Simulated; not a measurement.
# C, PBE: a self-consistent calculation at fixed positions

Program: an electronic-structure code (development build), plane waves with its own PAW datasets. The system is an isolated atom, molecule or cluster in a periodic box.

## Input

Lengths are in Å, energies in eV and positions fractional. Keys for the starting density, mixing and convergence are left out.

```yaml
crystal:
  lattice:
    - [8.632956, 0.0, 0.0]
    - [0.0, 6.203826, 0.0]
    - [0.0, 0.0, 8.240865]
  atoms:
    - { symbol: C, position: [0.253419, 0.064518, 0.133188] }
kpoints:
  mp_grid: { grid: [1, 1, 1], shift: [0.0, 0.0, 0.0] }
magnetization:
  spin_polarized: false
scf:
  occupations: { method: fermi_dirac }
  lower_state_search: "off"
hamiltonian:
  pseudopotentials: { kind: paw }
  xc: pbe
basis:
  ecutwfc: 420
```

## Result

- Free energy: -242.0778 eV per cell, -242.0778 eV per atom (its zero depends on the PAW datasets)
- Energy extrapolated to zero smearing: -241.8869 eV per cell
- Valence electrons: 4
- k-points at the start of the run: 1
- Spin: not polarised

Electrons near each atom are the smooth valence density's integral over a sphere (radii in Å: C 1.06). The spheres may overlap, only waves up to 11 Å⁻¹ are summed, and the values aren't ionic charges.

| Atom | Electrons |
|---|---|
| C 1 | 2.86 |

Long-wave Fourier components of the smooth valence density, as its integral over the cell times exp(-iG·r), in electrons:

| h k l | d, Å | Re | Im |
|---|---|---|---|
| 1 0 0 | 8.633 | -0.08 | -3.66 |
| 0 0 1 | 8.241 | 2.43 | -2.70 |
| 0 1 0 | 6.204 | 3.12 | -1.34 |
| 1 0 1 | 5.961 | -2.53 | -2.18 |
| 1 0 -1 | 5.961 | 2.43 | -2.29 |
| 1 1 0 | 5.038 | -1.30 | -2.85 |
| 1 -1 0 | 5.038 | 1.17 | -2.90 |
| 0 1 1 | 4.956 | 1.00 | -2.94 |
| 0 1 -1 | 4.956 | 2.82 | 1.30 |
| 2 0 0 | 4.316 | -2.86 | 0.12 |
| 1 1 1 | 4.298 | -2.73 | -0.87 |
| 1 1 -1 | 4.298 | 1.14 | -2.63 |
| 1 -1 1 | 4.298 | -1.25 | -2.58 |
| 1 -1 -1 | 4.298 | 2.69 | -0.98 |

This state isn't known to be the ground state.
